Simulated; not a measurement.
# Na4S4C4N4, r2SCAN: a self-consistent calculation at fixed positions

Program: an electronic-structure code (development build), plane waves with its own PAW datasets. The cell is strained, with displaced atoms. It was generated, and needn't be a real material.

## Input

Lengths are in Å, energies in eV and positions fractional. Keys for the starting density, mixing and convergence are left out.

```yaml
crystal:
  lattice:
    - [13.622498, -0.016745, -0.002805]
    - [-0.005119, 4.163125, 0.007552]
    - [-0.001187, 0.010451, 5.762054]
  atoms:
    - { symbol: Na, position: [0.395093, 0.231681, 0.953774] }
    - { symbol: Na, position: [0.107311, 0.745094, 0.437937] }
    - { symbol: Na, position: [0.898343, 0.237338, 0.555256] }
    - { symbol: Na, position: [0.604964, 0.752895, 0.07064] }
    - { symbol: S, position: [0.184192, 0.267984, 0.114752] }
    - { symbol: S, position: [0.316552, 0.758476, 0.605591] }
    - { symbol: S, position: [0.68197, 0.24425, 0.387356] }
    - { symbol: S, position: [0.81402, 0.752314, 0.888416] }
    - { symbol: C, position: [0.110914, 0.248151, 0.87452] }
    - { symbol: C, position: [0.390354, 0.743088, 0.378446] }
    - { symbol: C, position: [0.612133, 0.271452, 0.623065] }
    - { symbol: C, position: [0.888568, 0.763204, 0.120193] }
    - { symbol: "N", position: [0.058831, 0.248472, 0.700956] }
    - { symbol: "N", position: [0.438741, 0.745703, 0.200792] }
    - { symbol: "N", position: [0.560752, 0.252727, 0.787826] }
    - { symbol: "N", position: [0.934137, 0.738857, 0.300982] }
kpoints:
  mp_grid: { grid: [2, 4, 3], shift: [0.5, 0.5, 0.5] }
magnetization:
  spin_polarized: false
scf:
  occupations: { method: cold, width: 0.0361 }
  lower_state_search: "off"
hamiltonian:
  pseudopotentials: { kind: paw }
  xc: r2scan
basis:
  ecutwfc: 500
```

## Result

- Free energy: -12130.1400 eV per cell, -758.1337 eV per atom (its zero depends on the PAW datasets)
- Energy extrapolated to zero smearing: -12130.1400 eV per cell
- Valence electrons: 96
- k-points at the start of the run: 12
- Spin: not polarised

Electrons near each atom are the smooth valence density's integral over a sphere (radii in Å: Na 1.40, S 1.32, C 1.06, N 1.02). The spheres may overlap, only waves up to 11 Å⁻¹ are summed, and the values aren't ionic charges.

| Atom | Electrons |
|---|---|
| Na 1 | 8.21 |
| Na 2 | 8.20 |
| Na 3 | 8.24 |
| Na 4 | 8.22 |
| S 5 | 5.53 |
| S 6 | 5.63 |
| S 7 | 5.62 |
| S 8 | 5.58 |
| C 9 | 4.52 |
| C 10 | 4.64 |
| C 11 | 4.76 |
| C 12 | 4.60 |
| N 13 | 5.21 |
| N 14 | 5.24 |
| N 15 | 5.31 |
| N 16 | 5.23 |

Long-wave Fourier components of the smooth valence density, as the integral over the cell of the density times exp(-iG·r), in electrons:

| h k l | d, Å | Re | Im |
|---|---|---|---|
| 1 0 0 | 13.623 | -0.18 | 0.03 |
| 2 0 0 | 6.811 | 10.3 | 0.03 |
| 0 0 1 | 5.762 | -0.57 | -1.52 |
| 1 0 -1 | 5.308 | -15.0 | -0.90 |
| 1 0 1 | 5.306 | -15.4 | 0.69 |
| 3 0 0 | 4.541 | 0.01 | 0.44 |
| 2 0 -1 | 4.400 | -1.31 | 0.30 |
| 2 0 1 | 4.398 | 0.60 | 0.73 |
| 0 1 0 | 4.163 | 0.63 | 0.09 |
| 1 -1 0 | 3.984 | -0.16 | 0.55 |
| 1 1 0 | 3.979 | -0.36 | 0.00 |
| 3 0 -1 | 3.567 | -5.09 | -1.53 |
| 3 0 1 | 3.566 | -4.79 | -0.85 |
| 2 -1 0 | 3.556 | 3.33 | 2.71 |

This state isn't known to be the ground state.
